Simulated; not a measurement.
# Sr2InNbO6, a composed functional +U: a self-consistent calculation at fixed positions

Program: an electronic-structure code (development build), plane waves with its own PAW datasets. The cell is a known structure type with other elements put in, at an estimated volume. It was generated, and needn't be a real material.

## Input

Lengths are in Å, energies in eV and positions fractional. Keys for the starting density, mixing and convergence are left out.

```yaml
crystal:
  lattice:
    - [0.0, 4.08320267, 4.08320267]
    - [4.08320267, 0.0, 4.08320267]
    - [4.08320267, 4.08320267, 0.0]
  atoms:
    - { symbol: Sr, position: [0.25, 0.25, 0.25] }
    - { symbol: Sr, position: [0.75, 0.75, 0.75] }
    - { symbol: In, position: [0.0, 0.0, 0.0] }
    - { symbol: Nb, position: [0.5, 0.5, 0.5] }
    - { symbol: O, position: [0.7451, 0.2549, 0.2549] }
    - { symbol: O, position: [0.2549, 0.7451, 0.2549] }
    - { symbol: O, position: [0.2549, 0.7451, 0.7451] }
    - { symbol: O, position: [0.7451, 0.2549, 0.7451] }
    - { symbol: O, position: [0.2549, 0.2549, 0.7451] }
    - { symbol: O, position: [0.7451, 0.7451, 0.2549] }
kpoints:
  mp_grid: { grid: [4, 4, 4], shift: [0.0, 0.0, 0.0] }
magnetization:
  spin_polarized: false
scf:
  occupations: { method: gaussian, width: 0.0346 }
hamiltonian:
  pseudopotentials: { kind: paw }
  xc:
    exchange: { pbe: { weight: 1.0, kappa: 0.955, mu: 0.2577 } }
    correlation: { pbe: 1.0 }
  hubbard:
    projectors: all-electron-ortho-atomic
    sites: [{ species: Nb, l: d, u_eff: 0.98 }]
basis:
  ecutwfc: 420
```

## Result

- Free energy: -20785.4721 eV per cell, -2078.5472 eV per atom (its zero depends on the PAW datasets)
- Energy extrapolated to zero smearing: -20785.4721 eV per cell
- Valence electrons: 82
- k-points at the start of the run: 8
- Spin: not polarised

Electrons near each atom are the smooth valence density's integral over a sphere (radii in Å: Sr 1.40, In 1.40, Nb 1.40, O 0.95). The spheres may overlap, only waves up to 11 Å⁻¹ are summed, and the values aren't ionic charges.

| Atom | Electrons |
|---|---|
| Sr 1 | 7.98 |
| Sr 2 | 7.98 |
| In 3 | 12.02 |
| Nb 4 | 11.95 |
| O 5 | 5.75 |
| O 6 | 5.75 |
| O 7 | 5.75 |
| O 8 | 5.75 |
| O 9 | 5.75 |
| O 10 | 5.75 |

Eigenvalues of the Hubbard occupation matrices (for one spin):

- Nb 4 4d: 0.30 0.30 0.30 0.36 0.36

Long-wave Fourier components of the smooth valence density, as its integral over the cell times exp(-iG·r), in electrons:

| h k l | d, Å | Re | Im |
|---|---|---|---|
| 0 0 1 | 4.715 | -0.46 | 0.00 |
| 0 1 0 | 4.715 | -0.46 | 0.00 |
| 1 0 0 | 4.715 | -0.46 | 0.00 |
| 1 1 1 | 4.715 | -0.46 | 0.00 |
| 0 1 1 | 4.083 | 16.0 | 0.00 |
| 1 0 1 | 4.083 | 16.0 | 0.00 |
| 1 1 0 | 4.083 | 16.0 | 0.00 |
| 0 1 -1 | 2.887 | 13.6 | 0.00 |
| 1 0 -1 | 2.887 | 13.6 | 0.00 |
| 1 1 2 | 2.887 | 13.6 | 0.00 |
| 1 2 1 | 2.887 | 13.6 | 0.00 |
| 1 -1 0 | 2.887 | 13.6 | 0.00 |
| 2 1 1 | 2.887 | 13.6 | 0.00 |
| 0 1 2 | 2.462 | 1.33 | 0.00 |

This state isn't known to be the ground state.
